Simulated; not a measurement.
# BaGeAg2S4, r2SCAN: a self-consistent calculation at fixed positions

Program: an electronic-structure code (development build), plane waves with its own PAW datasets. The cell is a known structure type with other elements put in, at an estimated volume. It was generated, and needn't be a real material.

## Input

Lengths are in Å, energies in eV and positions fractional. Keys for the starting density, mixing and convergence are left out.

```yaml
crystal:
  lattice:
    - [-3.488037, 3.972555, 3.354428]
    - [3.488037, -3.972555, 3.354428]
    - [3.488037, 3.972555, -3.354428]
  atoms:
    - { symbol: Ba, position: [0.0, 0.0, 0.0] }
    - { symbol: Ge, position: [0.5, 0.0, 0.5] }
    - { symbol: Ag, position: [0.2041, 0.5, 0.7041] }
    - { symbol: Ag, position: [0.7959, 0.5, 0.2959] }
    - { symbol: S, position: [0.5335, 0.3959, 0.5262] }
    - { symbol: S, position: [0.8697, 0.0073, 0.4738] }
    - { symbol: S, position: [0.4665, 0.9927, 0.8624] }
    - { symbol: S, position: [0.1303, 0.6041, 0.1376] }
kpoints:
  mp_grid: { grid: [4, 4, 4], shift: [0.0, 0.0, 0.0] }
magnetization:
  spin_polarized: false
scf:
  occupations: { method: fermi_dirac }
  lower_state_search: "off"
hamiltonian:
  pseudopotentials: { kind: paw }
  xc: r2scan
basis:
  ecutwfc: 500
```

## Result

- Free energy: -29105.5954 eV per cell, -3638.1994 eV per atom (its zero depends on the PAW datasets)
- Energy extrapolated to zero smearing: -29105.5931 eV per cell
- Valence electrons: 86
- k-points at the start of the run: 18
- Spin: not polarised

Electrons near each atom are the smooth valence density's integral over a sphere (radii in Å: Ba 1.40, Ge 1.40, Ag 1.40, S 1.32). The spheres may overlap, only waves up to 11 Å⁻¹ are summed, and the values aren't ionic charges.

| Atom | Electrons |
|---|---|
| Ba 1 | 7.34 |
| Ge 2 | 12.98 |
| Ag 3 | 18.11 |
| Ag 4 | 18.11 |
| S 5 | 5.37 |
| S 6 | 5.37 |
| S 7 | 5.37 |
| S 8 | 5.37 |

Long-wave Fourier components of the smooth valence density, as the integral over the cell of the density times exp(-iG·r), in electrons:

| h k l | d, Å | Re | Im |
|---|---|---|---|
| 0 0 1 | 5.242 | -17.8 | 0.00 |
| 1 -1 0 | 5.242 | -17.8 | 0.00 |
| 0 1 -1 | 5.126 | 1.23 | 0.00 |
| 1 0 0 | 5.126 | 1.23 | 0.00 |
| 0 1 0 | 4.836 | -12.3 | 0.00 |
| 1 0 -1 | 4.836 | -12.3 | 0.00 |
| 1 -1 1 | 3.973 | -16.6 | 0.00 |
| 1 -1 -1 | 3.488 | 32.4 | 0.00 |
| 1 1 -1 | 3.354 | 31.1 | 0.00 |
| 0 1 -2 | 3.070 | 34.1 | -8.45 |
| 1 0 1 | 3.070 | 34.1 | -8.45 |
| 1 -2 1 | 3.070 | 34.1 | -8.45 |
| 2 -1 0 | 3.070 | 34.1 | 8.45 |
| 0 1 1 | 2.884 | 1.94 | 5.36 |

This state isn't known to be the ground state.
